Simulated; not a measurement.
# TlS2Cr, a composed functional: a self-consistent calculation at fixed positions

Program: an electronic-structure code (development build), plane waves with its own PAW datasets. The cell matches entry 1530653 of the Crystallography Open Database, at 0.986 times its volume per atom.

## Input

Lengths are in Å, energies in eV and positions fractional. Keys for the starting density, mixing and convergence are left out.

```yaml
crystal:
  lattice:
    - [1.76090448, 1.01665606, 7.2732323]
    - [-1.76090448, 1.01665606, 7.2732323]
    - [0.0, -2.03332208, 7.2732323]
  atoms:
    - { symbol: Tl, position: [0.1667, 0.1667, 0.1667] }
    - { symbol: S, position: [0.39, 0.39, 0.39] }
    - { symbol: Cr, position: [0.0, 0.0, 0.0], spin: 3.0 }
    - { symbol: S, position: [0.61, 0.61, 0.61] }
kpoints:
  mp_grid: { grid: [6, 6, 6], shift: [0, 0, 0] }
magnetization:
  spin_polarized: true
scf:
  occupations: { method: fermi_dirac, width: 0.0226 }
hamiltonian:
  pseudopotentials: { kind: paw }
  xc:
    exchange: pbe
    correlation: pbe
    exx: { coeff: 0.269, omega: 0.325 }
basis:
  ecutwfc: 420
```

## Result

- Free energy: -16632.7343 eV per cell, -4158.1836 eV per atom (its zero depends on the PAW datasets)
- Energy extrapolated to zero smearing: -16632.7343 eV per cell
- Valence electrons: 39
- k-points at the start of the run: 32
- Spin: collinear
- Total spin moment of the cell: about 3.0 μB

Electrons near each atom are the smooth valence density's integral over a sphere (radii in Å: Tl 1.40, S 1.32, Cr 1.40). The spheres may overlap, only waves up to 11 Å⁻¹ are summed, and the values aren't ionic charges. The spin moments are the program's own, from other spheres that don't overlap.

| Atom | Electrons | Spin moment, μB |
|---|---|---|
| Tl 1 | 11.19 | 0.00 |
| S 2 | 5.49 | -0.07 |
| Cr 3 | 13.50 | 2.81 |
| S 4 | 5.49 | -0.07 |

Long-wave Fourier components of the smooth valence density, as its integral over the cell times exp(-iG·r), in electrons:

| h k l | d, Å | Re | Im |
|---|---|---|---|
| 1 1 1 | 7.273 | 6.54 | 0.01 |
| 2 2 2 | 3.637 | 14.8 | -0.01 |
| 0 1 0 | 3.021 | 8.68 | -6.06 |
| 1 0 0 | 3.021 | 8.68 | -6.06 |
| 0 0 1 | 3.021 | 8.68 | -6.06 |
| 0 1 1 | 2.937 | 6.80 | -5.89 |
| 1 0 1 | 2.937 | 6.80 | -5.89 |
| 1 1 0 | 2.937 | 6.80 | -5.89 |
| 1 2 1 | 2.662 | 1.66 | 5.26 |
| 2 1 1 | 2.662 | 1.66 | 5.26 |
| 1 1 2 | 2.662 | 1.66 | 5.26 |
| 2 2 1 | 2.500 | 14.3 | 4.83 |
| 1 2 2 | 2.500 | 14.3 | 4.83 |
| 2 1 2 | 2.500 | 14.3 | 4.83 |

This state isn't known to be the ground state.
